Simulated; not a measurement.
# Mn4Te4S4, a composed functional: a self-consistent calculation at fixed positions

Program: an electronic-structure code (development build), plane waves with its own PAW datasets. The cell is a known structure type with other elements put in, then strained and with its atoms displaced. It was generated, and needn't be a real material.

## Input

Lengths are in Å, energies in eV and positions fractional. Keys for the starting density, mixing and convergence are left out.

```yaml
crystal:
  lattice:
    - [0.019368, 4.975857, 5.033665]
    - [5.00066, 0.06578, 4.987253]
    - [5.092153, 5.020939, -0.025713]
  atoms:
    - { symbol: Mn, position: [0.405656, 0.373399, 0.415699] }
    - { symbol: Mn, position: [0.794932, 0.395272, 0.419254] }
    - { symbol: Mn, position: [0.407061, 0.384761, 0.787718] }
    - { symbol: Mn, position: [0.407737, 0.779811, 0.415305] }
    - { symbol: Te, position: [0.131392, 0.116766, 0.126768] }
    - { symbol: Te, position: [0.673205, 0.078694, 0.126816] }
    - { symbol: Te, position: [0.115209, 0.120858, 0.639497] }
    - { symbol: Te, position: [0.147623, 0.667221, 0.097557] }
    - { symbol: S, position: [0.661185, 0.622243, 0.625684] }
    - { symbol: S, position: [0.06777, 0.655944, 0.613112] }
    - { symbol: S, position: [0.657391, 0.641124, 0.087106] }
    - { symbol: S, position: [0.617569, 0.104191, 0.63397] }
kpoints:
  mp_grid: { grid: [3, 3, 3], shift: [0.5, 0.5, 0.5] }
magnetization:
  spin_polarized: false
scf:
  occupations: { method: fermi_dirac }
  lower_state_search: "off"
hamiltonian:
  pseudopotentials: { kind: paw }
  xc:
    exchange: { pbe: { weight: 1.0, kappa: 1.091, mu: 0.2172 } }
    correlation: pbe
basis:
  ecutwfc: 420
```

## Result

- Free energy: -47145.7345 eV per cell, -3928.8112 eV per atom (its zero depends on the PAW datasets)
- Energy extrapolated to zero smearing: -47145.5829 eV per cell
- Valence electrons: 148
- k-points at the start of the run: 14
- Spin: not polarised

Electrons near each atom are the smooth valence density's integral over a sphere (radii in Å: Mn 1.40, Te 1.40, S 1.32). The spheres may overlap, only waves up to 11 Å⁻¹ are summed, and the values aren't ionic charges.

| Atom | Electrons |
|---|---|
| Mn 1 | 14.54 |
| Mn 2 | 14.60 |
| Mn 3 | 14.49 |
| Mn 4 | 14.48 |
| Te 5 | 13.99 |
| Te 6 | 13.96 |
| Te 7 | 14.03 |
| Te 8 | 13.94 |
| S 9 | 5.26 |
| S 10 | 5.13 |
| S 11 | 5.13 |
| S 12 | 5.44 |

Long-wave Fourier components of the smooth valence density, as its integral over the cell times exp(-iG·r), in electrons:

| h k l | d, Å | Re | Im |
|---|---|---|---|
| 0 0 1 | 5.845 | -16.5 | -16.2 |
| 1 1 1 | 5.806 | -12.0 | 18.4 |
| 1 0 0 | 5.775 | -13.0 | -17.8 |
| 0 1 0 | 5.705 | -7.84 | -18.4 |
| 0 1 1 | 5.035 | 23.4 | 1.24 |
| 1 1 0 | 5.023 | 18.1 | 0.38 |
| 1 0 1 | 4.965 | 19.5 | -2.38 |
| 1 0 -1 | 3.582 | 6.75 | -1.05 |
| 1 1 2 | 3.575 | 6.10 | -3.07 |
| 2 1 1 | 3.539 | 4.60 | 0.23 |
| 1 2 1 | 3.531 | 4.72 | 6.28 |
| 0 1 -1 | 3.523 | 6.04 | 9.46 |
| 1 -1 0 | 3.497 | 7.50 | -0.96 |
| 0 1 2 | 3.062 | -3.67 | -20.5 |

This state isn't known to be the ground state.
